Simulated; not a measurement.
# Mg4Pb4Li8, a composed functional: a self-consistent calculation at fixed positions

Program: an electronic-structure code (development build), plane waves with its own PAW datasets. The cell is strained, with displaced atoms. It was generated, and needn't be a real material.

## Input

Lengths are in Å, energies in eV and positions fractional. Keys for the starting density, mixing and convergence are left out.

```yaml
crystal:
  lattice:
    - [-6.808259, -0.000982, -0.000436]
    - [0.000436, -0.00139, 6.80471]
    - [3.40533, 6.813027, 3.401183]
  atoms:
    - { symbol: Mg, position: [0.005518, 0.011415, 0.9968] }
    - { symbol: Mg, position: [0.523798, 0.519251, 0.023453] }
    - { symbol: Mg, position: [0.788706, 0.736447, 0.520004] }
    - { symbol: Mg, position: [0.209446, 0.251596, 0.476823] }
    - { symbol: Pb, position: [0.737391, 0.218654, 0.523465] }
    - { symbol: Pb, position: [0.261417, 0.732, 0.516521] }
    - { symbol: Pb, position: [0.974371, 0.504191, 0.977266] }
    - { symbol: Pb, position: [0.488909, 0.006043, 0.981867] }
    - { symbol: Li, position: [0.882797, 0.119685, 0.246545] }
    - { symbol: Li, position: [0.379678, 0.590695, 0.262807] }
    - { symbol: Li, position: [0.623717, 0.906061, 0.743062] }
    - { symbol: Li, position: [0.083017, 0.391036, 0.719718] }
    - { symbol: Li, position: [0.599379, 0.389634, 0.739865] }
    - { symbol: Li, position: [0.09453, 0.860479, 0.727299] }
    - { symbol: Li, position: [0.874333, 0.630139, 0.263159] }
    - { symbol: Li, position: [0.379602, 0.107182, 0.266252] }
kpoints:
  mp_grid: { grid: [3, 3, 3], shift: [0.0, 0.0, 0.0] }
magnetization:
  spin_polarized: false
scf:
  occupations: { method: fermi_dirac }
  lower_state_search: "off"
hamiltonian:
  pseudopotentials: { kind: paw }
  xc: { exchange: rpw86, correlation: pbe }
basis:
  ecutwfc: 420
```

## Result

- Free energy: -57348.2105 eV per cell, -3584.2632 eV per atom (its zero depends on the PAW datasets)
- Energy extrapolated to zero smearing: -57348.1554 eV per cell
- Valence electrons: 120
- k-points at the start of the run: 14
- Spin: not polarised

Electrons near each atom are the smooth valence density's integral over a sphere (radii in Å: Mg 1.40, Pb 1.40, Li 1.40). The spheres may overlap, only waves up to 11 Å⁻¹ are summed, and the values aren't ionic charges.

| Atom | Electrons |
|---|---|
| Mg 1 | 8.82 |
| Mg 2 | 8.82 |
| Mg 3 | 8.90 |
| Mg 4 | 8.84 |
| Pb 5 | 12.17 |
| Pb 6 | 12.14 |
| Pb 7 | 12.13 |
| Pb 8 | 12.10 |
| Li 9 | 2.70 |
| Li 10 | 2.67 |
| Li 11 | 2.84 |
| Li 12 | 2.78 |
| Li 13 | 2.77 |
| Li 14 | 2.80 |
| Li 15 | 2.71 |
| Li 16 | 2.67 |

Long-wave Fourier components of the smooth valence density, as the integral over the cell of the density times exp(-iG·r), in electrons:

| h k l | d, Å | Re | Im |
|---|---|---|---|
| 0 0 1 | 6.813 | -1.73 | 4.79 |
| 1 0 -1 | 6.091 | 0.54 | 0.66 |
| 1 0 0 | 6.090 | 3.02 | 2.72 |
| 0 1 0 | 6.089 | -0.05 | 0.47 |
| 0 1 1 | 6.087 | -1.60 | 1.13 |
| 1 -1 -1 | 4.813 | 0.15 | 2.17 |
| 1 1 0 | 4.813 | -0.38 | -1.12 |
| 1 1 -1 | 3.932 | -4.85 | -5.97 |
| 1 -1 0 | 3.931 | -6.81 | -0.51 |
| 1 -1 -2 | 3.931 | -7.31 | 1.35 |
| 1 1 1 | 3.930 | -7.87 | -7.80 |
| 1 0 -2 | 3.779 | -2.44 | -1.37 |
| 0 1 -1 | 3.779 | 2.18 | -0.95 |
| 1 0 1 | 3.778 | -5.53 | 3.76 |

This state isn't known to be the ground state.
